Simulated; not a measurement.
# ReErO6Sm2, r2SCAN: a self-consistent calculation at fixed positions

Program: an electronic-structure code (development build), plane waves with its own PAW datasets. The cell is a known structure type with other elements put in, then strained and with its atoms displaced. It was generated, and needn't be a real material.

## Input

Lengths are in Å, energies in eV and positions fractional. Keys for the starting density, mixing and convergence are left out.

```yaml
crystal:
  lattice:
    - [-0.059935, 4.116959, 4.231429]
    - [4.178123, -0.043137, 4.214631]
    - [4.052102, 3.97414, 0.082884]
  atoms:
    - { symbol: Re, position: [0.0178, 0.970771, 0.974943] }
    - { symbol: Er, position: [0.504153, 0.484077, 0.511667] }
    - { symbol: O, position: [0.71304, 0.263606, 0.251301] }
    - { symbol: O, position: [0.280198, 0.758082, 0.219388] }
    - { symbol: O, position: [0.253009, 0.744268, 0.748825] }
    - { symbol: O, position: [0.770952, 0.261588, 0.750456] }
    - { symbol: O, position: [0.243597, 0.233458, 0.749397] }
    - { symbol: O, position: [0.748008, 0.740659, 0.254154] }
    - { symbol: Sm, position: [0.210007, 0.256204, 0.256668] }
    - { symbol: Sm, position: [0.776734, 0.753427, 0.745926] }
kpoints:
  mp_grid: { grid: [4, 4, 4], shift: [0.5, 0.5, 0.5] }
magnetization:
  spin_polarized: false
scf:
  occupations: { method: fermi_dirac }
  lower_state_search: standard
hamiltonian:
  pseudopotentials: { kind: paw }
  xc: r2scan
basis:
  ecutwfc: 500
```

## Result

- Free energy: -42904.6912 eV per cell, -4290.4691 eV per atom (its zero depends on the PAW datasets)
- Energy extrapolated to zero smearing: -42904.3885 eV per cell
- Valence electrons: 105
- k-points at the start of the run: 32
- Spin: not polarised

Electrons near each atom are the smooth valence density's integral over a sphere (radii in Å: Re 1.40, Er 1.40, O 0.95, Sm 1.40). The spheres may overlap, only waves up to 11 Å⁻¹ are summed, and the values aren't ionic charges.

| Atom | Electrons |
|---|---|
| Re 1 | 14.03 |
| Er 2 | 20.85 |
| O 3 | 5.69 |
| O 4 | 5.70 |
| O 5 | 5.80 |
| O 6 | 5.77 |
| O 7 | 5.70 |
| O 8 | 5.70 |
| Sm 9 | 13.54 |
| Sm 10 | 13.54 |

Long-wave Fourier components of the smooth valence density, as its integral over the cell times exp(-iG·r), in electrons:

| h k l | d, Å | Re | Im |
|---|---|---|---|
| 1 0 0 | 4.855 | -3.35 | -0.61 |
| 0 1 0 | 4.827 | -7.66 | 0.26 |
| 1 1 1 | 4.758 | -9.05 | 2.43 |
| 0 0 1 | 4.633 | -6.88 | 3.05 |
| 1 1 0 | 4.180 | 16.2 | -0.80 |
| 0 1 1 | 4.141 | 15.5 | 6.21 |
| 1 0 1 | 4.063 | 16.2 | 0.03 |
| 1 -1 0 | 2.969 | 30.1 | -3.73 |
| 1 2 1 | 2.967 | 29.7 | 0.38 |
| 2 1 1 | 2.950 | 29.4 | 4.42 |
| 1 0 -1 | 2.918 | 29.1 | -4.11 |
| 0 1 -1 | 2.878 | 29.8 | 2.65 |
| 1 1 2 | 2.837 | 28.7 | 2.07 |
| 0 2 1 | 2.533 | -5.63 | 1.81 |

This state isn't known to be the ground state.
